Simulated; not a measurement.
# Na4B4F16, r2SCAN: a self-consistent calculation at fixed positions

Program: an electronic-structure code (development build), plane waves with its own PAW datasets. The cell is a slab in vacuum. It was generated, and needn't be a real material.

## Input

Lengths are in Å, energies in eV and positions fractional. Keys for the starting density, mixing and convergence are left out.

```yaml
crystal:
  lattice:
    - [4.620154, 0.0, 0.0]
    - [0.52102, -4.70432, 0.0]
    - [0.0, 0.0, 29.01626954]
  atoms:
    - { symbol: Na, position: [0.330244, 0.634552, 0.41041204] }
    - { symbol: Na, position: [0.405009, 0.604874, 0.63004875] }
    - { symbol: Na, position: [0.645212, 0.298933, 0.29591404] }
    - { symbol: Na, position: [0.668869, 0.316956, 0.51972071] }
    - { symbol: B, position: [0.851483, 0.150778, 0.40653958] }
    - { symbol: B, position: [0.858256, 0.114148, 0.63155303] }
    - { symbol: B, position: [0.116671, 0.819043, 0.2929391] }
    - { symbol: B, position: [0.186264, 0.796146, 0.52672189] }
    - { symbol: F, position: [0.697873, 0.261286, 0.44297748] }
    - { symbol: F, position: [0.715361, 0.257039, 0.67556861] }
    - { symbol: F, position: [0.283783, 0.686117, 0.32516252] }
    - { symbol: F, position: [0.305985, 0.656965, 0.55497116] }
    - { symbol: F, position: [0.303951, 0.646864, 0.48483834] }
    - { symbol: F, position: [0.337956, 0.681562, 0.7070609] }
    - { symbol: F, position: [0.719932, 0.258599, 0.36774022] }
    - { symbol: F, position: [0.685595, 0.258051, 0.5983094] }
    - { symbol: F, position: [0.152351, 0.165555, 0.40178557] }
    - { symbol: F, position: [0.142288, 0.133078, 0.63067315] }
    - { symbol: F, position: [0.888898, 0.800105, 0.29413496] }
    - { symbol: F, position: [0.872824, 0.772301, 0.51975936] }
    - { symbol: F, position: [0.167202, 0.14997, 0.29354838] }
    - { symbol: F, position: [0.210575, 0.094366, 0.52104094] }
    - { symbol: F, position: [0.829502, 0.824291, 0.40841866] }
    - { symbol: F, position: [0.817148, 0.795572, 0.63382457] }
kpoints:
  mp_grid: { grid: [4, 4, 1], shift: [0.0, 0.5, 0.0] }
magnetization:
  spin_polarized: false
scf:
  occupations: { method: fermi_dirac }
  lower_state_search: "off"
hamiltonian:
  pseudopotentials: { kind: paw }
  xc: r2scan
efield:
  axis: 3
  dipole_correction: true
  amplitude: -0.282
basis:
  ecutwfc: 500
```

## Result

- Free energy: -19552.1022 eV per cell, -814.6709 eV per atom (its zero depends on the PAW datasets)
- Energy extrapolated to zero smearing: -19551.9528 eV per cell
- Valence electrons: 160
- k-points at the start of the run: 8
- Spin: not polarised

Electrons near each atom are the smooth valence density's integral over a sphere (radii in Å: Na 1.40, B 1.15, F 0.96). The spheres may overlap, only waves up to 11 Å⁻¹ are summed, and the values aren't ionic charges.

| Atom | Electrons |
|---|---|
| Na 1 | 8.29 |
| Na 2 | 8.41 |
| Na 3 | 8.28 |
| Na 4 | 8.29 |
| B 5 | 5.99 |
| B 6 | 5.46 |
| B 7 | 7.13 |
| B 8 | 6.90 |
| F 9 | 6.90 |
| F 10 | 6.73 |
| F 11 | 6.90 |
| F 12 | 7.07 |
| F 13 | 6.87 |
| F 14 | 6.40 |
| F 15 | 6.92 |
| F 16 | 6.89 |
| F 17 | 6.85 |
| F 18 | 6.89 |
| F 19 | 7.12 |
| F 20 | 6.83 |
| F 21 | 6.75 |
| F 22 | 6.84 |
| F 23 | 6.78 |
| F 24 | 6.78 |

Long-wave Fourier components of the smooth valence density, as its integral over the cell times exp(-iG·r), in electrons:

| h k l | d, Å | Re | Im |
|---|---|---|---|
| 0 0 1 | 29.016 | -110 | -11.6 |
| 0 0 2 | 14.508 | 15.8 | 3.21 |
| 0 0 3 | 9.672 | 32.1 | 12.4 |
| 0 0 4 | 7.254 | -13.2 | -9.15 |
| 0 0 5 | 5.803 | -15.3 | -9.95 |
| 0 0 6 | 4.836 | 10.5 | 14.3 |
| 0 1 0 | 4.704 | -2.58 | -1.23 |
| 0 1 1 | 4.644 | -2.07 | -4.34 |
| 0 1 -1 | 4.644 | 7.72 | 5.64 |
| 1 0 0 | 4.592 | -2.83 | 0.49 |
| 1 0 1 | 4.536 | 2.77 | -9.61 |
| 1 0 -1 | 4.536 | 2.51 | 8.57 |
| 0 1 2 | 4.475 | 0.16 | 4.18 |
| 0 1 -2 | 4.475 | -6.06 | -0.92 |

This state isn't known to be the ground state.
